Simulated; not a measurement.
# GdSe, PBE +U with spin-orbit coupling: a self-consistent calculation at fixed positions

Program: an electronic-structure code (development build), plane waves with its own PAW datasets. The cell is a known structure type with other elements put in, at an estimated volume. It was generated, and needn't be a real material.

## Input

Lengths are in Å, energies in eV and positions fractional. Keys for the starting density, mixing and convergence are left out.

```yaml
crystal:
  lattice:
    - [0.0, 2.935499, 2.935499]
    - [2.935499, 0.0, 2.935499]
    - [2.935499, 2.935499, 0.0]
  atoms:
    - { symbol: Gd, position: [0.0, 0.0, 0.0], spin: 7, spin_axis: [0.38978, 0.42935, 0.81469] }
    - { symbol: Se, position: [0.5, 0.5, 0.5] }
kpoints:
  mp_grid: { grid: [5, 5, 5], shift: [0.0, 0.0, 0.0] }
magnetization:
  noncollinear: true
  spin_orbit: true
scf:
  occupations: { method: fermi_dirac }
hamiltonian:
  pseudopotentials: { kind: paw_fr }
  xc: pbe
  hubbard:
    projectors: all-electron-ortho-atomic
    sites: [{ species: Gd, l: f, u: 3.88, j: 0.57 }]
basis:
  ecutwfc: 420
```

## Result

- Free energy: -14815.1309 eV per cell, -7407.5654 eV per atom (its zero depends on the PAW datasets)
- Energy extrapolated to zero smearing: -14815.1104 eV per cell
- Valence electrons: 34
- k-points at the start of the run: 63
- Spin: spinor wavefunctions
- Total spin moment of the cell: about (0.1, 0.3, 7.0) μB

Electrons near each atom are the smooth valence density's integral over a sphere (radii in Å: Gd 1.40, Se 1.40). The spheres may overlap, only waves up to 11 Å⁻¹ are summed, and the values aren't ionic charges. The spin moments are the program's own, under a smooth weight round each atom that overlaps its neighbours', so an atom can show some of a neighbour's spin and they needn't add up to the total.

| Atom | Electrons | Spin moment (x, y, z), μB |
|---|---|---|
| Gd 1 | 15.73 | 0.14, 0.31, 6.62 |
| Se 2 | 15.19 | 0.00, 0.00, -0.01 |

Eigenvalues of the Hubbard occupation matrices (spin and orbital together):

- Gd 1 4f: 0.01 0.01 0.01 0.01 0.01 0.01 0.02 1.00 1.00 1.00 1.00 1.00 1.00 1.00

Long-wave Fourier components of the smooth valence density, as its integral over the cell times exp(-iG·r), in electrons:

| h k l | d, Å | Re | Im |
|---|---|---|---|
| 0 0 1 | 3.390 | -0.32 | 0.00 |
| 0 1 0 | 3.390 | -0.32 | 0.00 |
| 1 0 0 | 3.390 | -0.32 | 0.00 |
| 1 1 1 | 3.390 | -0.32 | 0.00 |
| 0 1 1 | 2.936 | 20.9 | 0.00 |
| 1 0 1 | 2.936 | 20.9 | 0.00 |
| 1 1 0 | 2.936 | 20.9 | 0.00 |
| 1 2 1 | 2.076 | 14.9 | 0.00 |
| 2 1 1 | 2.076 | 14.9 | 0.00 |
| 0 1 -1 | 2.076 | 14.9 | 0.00 |
| 1 0 -1 | 2.076 | 14.9 | 0.00 |
| 1 1 2 | 2.076 | 14.9 | 0.00 |
| 1 -1 0 | 2.076 | 14.9 | 0.00 |
| 0 1 2 | 1.770 | -1.52 | 0.00 |

This state isn't known to be the ground state.
